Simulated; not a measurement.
# PuO2, r2SCAN: a self-consistent calculation at fixed positions

Program: an electronic-structure code (development build), plane waves with its own PAW datasets. The cell is a known structure type with other elements put in, at an estimated volume. It was generated, and needn't be a real material.

## Input

Lengths are in Å, energies in eV and positions fractional. Keys for the starting density, mixing and convergence are left out.

```yaml
crystal:
  lattice:
    - [0.0, 2.753542, 2.753542]
    - [2.753542, 0.0, 2.753542]
    - [2.753542, 2.753542, 0.0]
  atoms:
    - { symbol: Pu, position: [0.0, 0.0, 0.0], spin: 4.0 }
    - { symbol: O, position: [0.25, 0.25, 0.25] }
    - { symbol: O, position: [0.75, 0.75, 0.75] }
kpoints:
  mp_grid: { grid: [6, 6, 6], shift: [0.0, 0.0, 0.0] }
magnetization:
  spin_polarized: true
scf:
  occupations: { method: fermi_dirac, width: 0.017 }
hamiltonian:
  pseudopotentials: { kind: paw }
  xc: r2scan
basis:
  ecutwfc: 500
```

## Result

- Free energy: -16221.0776 eV per cell, -5407.0259 eV per atom (its zero depends on the PAW datasets)
- Energy extrapolated to zero smearing: -16221.0776 eV per cell
- Valence electrons: 28
- k-points at the start of the run: 112 (the crystal's symmetry wasn't imposed)
- Spin: collinear
- Total spin moment of the cell: about 4.0 μB

Electrons near each atom are the smooth valence density's integral over a sphere (radii in Å: Pu 1.40, O 0.95). The spheres may overlap, only waves up to 11 Å⁻¹ are summed, and the values aren't ionic charges. The spin moments are the program's own, from other spheres that don't overlap.

| Atom | Electrons | Spin moment, μB |
|---|---|---|
| Pu 1 | 13.09 | 3.71 |
| O 2 | 5.72 | -0.04 |
| O 3 | 5.72 | -0.04 |

Long-wave Fourier components of the smooth valence density, as the integral over the cell of the density times exp(-iG·r), in electrons:

| h k l | d, Å | Re | Im |
|---|---|---|---|
| 0 0 1 | 3.179 | 7.92 | 0.00 |
| 0 1 0 | 3.179 | 7.93 | 0.00 |
| 1 0 0 | 3.179 | 7.92 | 0.00 |
| 1 1 1 | 3.179 | 7.92 | 0.00 |
| 0 1 1 | 2.753 | -2.08 | 0.00 |
| 1 0 1 | 2.753 | -2.08 | 0.00 |
| 1 1 0 | 2.753 | -2.08 | 0.00 |
| 0 1 -1 | 1.947 | 9.05 | 0.00 |
| 1 0 -1 | 1.947 | 9.06 | 0.00 |
| 1 1 2 | 1.947 | 9.06 | 0.00 |
| 1 -1 0 | 1.947 | 9.05 | 0.00 |
| 1 2 1 | 1.947 | 9.05 | 0.00 |
| 2 1 1 | 1.947 | 9.06 | 0.00 |
| 0 1 2 | 1.660 | 1.84 | 0.00 |

This state isn't known to be the ground state. An open f shell has many self-consistent states, and a run often ends in a higher one.
